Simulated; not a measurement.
# PdO2, B3LYP: a self-consistent calculation at fixed positions

Program: an electronic-structure code (development build), plane waves with its own PAW datasets. The cell is a known structure type with other elements put in, then strained and with its atoms displaced. It was generated, and needn't be a real material.

## Input

Lengths are in Å, energies in eV and positions fractional. Keys for the starting density, mixing and convergence are left out.

```yaml
crystal:
  lattice:
    - [-0.001399, 2.999873, 0.007446]
    - [2.576872, -1.501148, -0.01968]
    - [-1.669001, -0.011175, -4.879008]
  atoms:
    - { symbol: Pd, position: [0.028745, 0.078143, 0.98079], spin: 1.0 }
    - { symbol: O, position: [0.244351, 0.446616, 0.767444], spin: 0.0 }
    - { symbol: O, position: [0.828179, 0.541307, 0.208509], spin: 0.0 }
kpoints:
  mp_grid: { grid: [4, 5, 2], shift: [0, 0, 0] }
magnetization:
  spin_polarized: true
scf:
  occupations: { method: fermi_dirac }
hamiltonian:
  pseudopotentials: { kind: paw }
  xc: b3lyp
basis:
  ecutwfc: 420
```

## Result

The hybrid ran on the mesh above. Its free energy and density were then corrected to a 7×7×4 mesh, by adding the change that a BLYP run showed between the two meshes.

- Free energy: -8117.8554 eV per cell, -2705.9518 eV per atom (its zero depends on the PAW datasets)
- Valence electrons: 30
- k-points at the start of the run: 22
- Spin: collinear, with every site's spin moment under 0.01 μB

Electrons near each atom are the smooth valence density's integral over a sphere (radii in Å: Pd 1.40, O 0.95). The spheres may overlap, only waves up to 11 Å⁻¹ are summed, and the values aren't ionic charges.

| Atom | Electrons |
|---|---|
| Pd 1 | 18.28 |
| O 2 | 5.79 |
| O 3 | 5.60 |

Long-wave Fourier components of the smooth valence density, as the integral over the cell of the density times exp(-iG·r), in electrons:

| h k l | d, Å | Re | Im |
|---|---|---|---|
| 0 0 1 | 4.889 | 16.6 | 1.91 |
| 1 -1 0 | 2.559 | 9.71 | 2.91 |
| 1 0 0 | 2.554 | 11.8 | -2.25 |
| 0 1 -1 | 2.530 | 4.49 | -5.44 |
| 0 0 2 | 2.445 | 2.38 | 1.23 |
| 0 1 0 | 2.443 | 1.17 | -4.80 |
| 1 0 -1 | 2.440 | 2.61 | -0.79 |
| 1 -1 1 | 2.436 | 1.39 | 5.36 |
| 1 -1 -1 | 2.130 | 14.0 | -0.62 |
| 1 0 1 | 2.120 | 14.3 | -1.44 |
| 0 1 -2 | 2.092 | 10.8 | -5.77 |
| 0 1 1 | 1.951 | 7.30 | -2.54 |
| 1 0 -2 | 1.938 | 3.34 | -1.62 |
| 1 -1 2 | 1.931 | 3.73 | 3.91 |

This state isn't known to be the ground state.
